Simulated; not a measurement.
# Tl2Ti2Re2Ga2Si2, PBE +U: a self-consistent calculation at fixed positions

Program: an electronic-structure code (development build), plane waves with its own PAW datasets. The cell is a stack of two films. It was generated, and needn't be a real material.

## Input

Lengths are in Å, energies in eV and positions fractional. Keys for the starting density, mixing and convergence are left out.

```yaml
crystal:
  lattice:
    - [3.40427, -0.013107, 0.077164]
    - [0.013107, -3.255101, 0.091841]
    - [0.35109, -0.417867, 15.031953]
  atoms:
    - { symbol: Tl, position: [0.480923, 0.432507, 0.180946] }
    - { symbol: Tl, position: [0.471576, 0.437008, 0.42622] }
    - { symbol: Ti, position: [0.9799, 0.960121, 0.064699] }
    - { symbol: Ti, position: [0.986414, 0.943507, 0.301381] }
    - { symbol: Re, position: [0.302154, 0.552762, 0.942463] }
    - { symbol: Re, position: [0.814226, 0.097058, 0.715614] }
    - { symbol: Ga, position: [0.814172, 0.057275, 0.535999] }
    - { symbol: Ga, position: [0.273897, 0.579497, 0.619758] }
    - { symbol: Si, position: [0.292357, 0.565573, 0.78182] }
    - { symbol: Si, position: [0.774591, 0.060423, 0.867146] }
kpoints:
  mp_grid: { grid: [5, 6, 2], shift: [0.0, 0.0, 0.0] }
magnetization:
  spin_polarized: false
scf:
  occupations: { method: fermi_dirac }
  lower_state_search: "off"
hamiltonian:
  pseudopotentials: { kind: paw }
  xc: pbe
  hubbard:
    projectors: all-electron-ortho-atomic
    sites: [{ species: Re, l: d, u_eff: 1.76 }]
basis:
  ecutwfc: 420
```

## Result

- Free energy: -58455.5025 eV per cell, -5845.5502 eV per atom (its zero depends on the PAW datasets)
- Energy extrapolated to zero smearing: -58455.4061 eV per cell
- Valence electrons: 114
- k-points at the start of the run: 32
- Spin: not polarised

Electrons near each atom are the smooth valence density's integral over a sphere (radii in Å: Tl 1.40, Ti 1.40, Re 1.40, Ga 1.40, Si 1.40). The spheres may overlap, only waves up to 11 Å⁻¹ are summed, and the values aren't ionic charges.

| Atom | Electrons |
|---|---|
| Tl 1 | 11.54 |
| Tl 2 | 11.57 |
| Ti 3 | 10.85 |
| Ti 4 | 10.72 |
| Re 5 | 13.80 |
| Re 6 | 14.04 |
| Ga 7 | 12.38 |
| Ga 8 | 12.42 |
| Si 9 | 4.04 |
| Si 10 | 3.98 |

Eigenvalues of the Hubbard occupation matrices (for one spin):

- Re 5 5d: 0.51 0.56 0.67 0.69 0.73
- Re 6 5d: 0.50 0.60 0.66 0.72 0.73

Long-wave Fourier components of the smooth valence density, as its integral over the cell times exp(-iG·r), in electrons:

| h k l | d, Å | Re | Im |
|---|---|---|---|
| 0 0 1 | 15.002 | -6.83 | 4.75 |
| 0 0 2 | 7.501 | 4.45 | -10.4 |
| 0 0 3 | 5.001 | 7.52 | 5.24 |
| 0 0 4 | 3.751 | 1.70 | 6.55 |
| 1 0 0 | 3.401 | 3.29 | -1.56 |
| 1 0 1 | 3.350 | 1.33 | -7.49 |
| 1 0 -1 | 3.285 | 2.94 | -11.2 |
| 0 1 0 | 3.251 | 0.36 | -2.38 |
| 0 1 1 | 3.215 | -2.89 | 5.42 |
| 1 0 2 | 3.152 | 1.07 | -10.1 |
| 0 1 -1 | 3.142 | -4.19 | 5.94 |
| 1 0 -2 | 3.046 | -5.25 | -0.80 |
| 0 1 2 | 3.046 | -5.47 | -1.57 |
| 0 0 5 | 3.001 | -5.38 | 7.06 |

This state isn't known to be the ground state.
